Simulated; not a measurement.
# Mo4Zr2, revPBE: a self-consistent calculation at fixed positions

Program: an electronic-structure code (development build), plane waves with its own PAW datasets. The cell matches entry 4031682 of the Crystallography Open Database, at 1.003 times its volume per atom.

## Input

Lengths are in Å, energies in eV and positions fractional. Keys for the starting density, mixing and convergence are left out.

```yaml
crystal:
  lattice:
    - [0.0, 3.77724812, 3.77724812]
    - [3.77724812, 0.0, 3.77724812]
    - [3.77724812, 3.77724812, 0.0]
  atoms:
    - { symbol: Mo, position: [0.625, 0.625, 0.625], spin: 2, spin_axis: [-0.43506, -0.73998, -0.51298] }
    - { symbol: Mo, position: [0.125, 0.625, 0.625], spin: 2, spin_axis: [0.05003, -0.15363, 0.98686] }
    - { symbol: Mo, position: [0.625, 0.625, 0.125], spin: 2, spin_axis: [0.58151, 0.42229, 0.69535] }
    - { symbol: Mo, position: [0.625, 0.125, 0.625], spin: 2, spin_axis: [0.61318, 0.02506, -0.78954] }
    - { symbol: Zr, position: [0.0, 0.0, 0.0] }
    - { symbol: Zr, position: [0.25, 0.25, 0.25] }
kpoints:
  mp_grid: { grid: [4, 4, 4], shift: [0.0, 0.0, 0.0] }
magnetization:
  noncollinear: true
  spin_orbit: false
scf:
  occupations: { method: fermi_dirac }
hamiltonian:
  pseudopotentials: { kind: paw }
  xc: revpbe
basis:
  ecutwfc: 420
```

## Result

- Free energy: -28222.3274 eV per cell, -4703.7212 eV per atom (its zero depends on the PAW datasets)
- Energy extrapolated to zero smearing: -28222.2888 eV per cell
- Valence electrons: 80
- k-points at the start of the run: 36
- Spin: spinor wavefunctions, with every site's spin moment under 0.01 μB

Electrons near each atom are the smooth valence density's integral over a sphere (radii in Å: Mo 1.40, Zr 1.40). The spheres may overlap, only waves up to 11 Å⁻¹ are summed, and the values aren't ionic charges.

| Atom | Electrons |
|---|---|
| Mo 1 | 12.90 |
| Mo 2 | 12.90 |
| Mo 3 | 12.90 |
| Mo 4 | 12.90 |
| Zr 5 | 10.01 |
| Zr 6 | 10.01 |

Long-wave Fourier components of the smooth valence density, as its integral over the cell times exp(-iG·r), in electrons:

| h k l | d, Å | Re | Im |
|---|---|---|---|
| 0 0 1 | 4.362 | -6.37 | 6.37 |
| 0 1 0 | 4.362 | -6.37 | 6.37 |
| 1 0 0 | 4.362 | -6.37 | 6.37 |
| 1 1 1 | 4.362 | -6.37 | -6.37 |
| 0 1 -1 | 2.671 | 10.2 | 0.00 |
| 1 0 -1 | 2.671 | 10.2 | 0.00 |
| 1 1 2 | 2.671 | 10.2 | 0.00 |
| 1 2 1 | 2.671 | 10.2 | 0.00 |
| 1 -1 0 | 2.671 | 10.2 | 0.00 |
| 2 1 1 | 2.671 | 10.2 | 0.00 |
| 0 1 2 | 2.278 | 11.6 | 11.6 |
| 0 2 1 | 2.278 | 11.6 | 11.6 |
| 1 0 2 | 2.278 | 11.6 | 11.6 |
| 1 1 -1 | 2.278 | 11.6 | -11.6 |

This state isn't known to be the ground state.
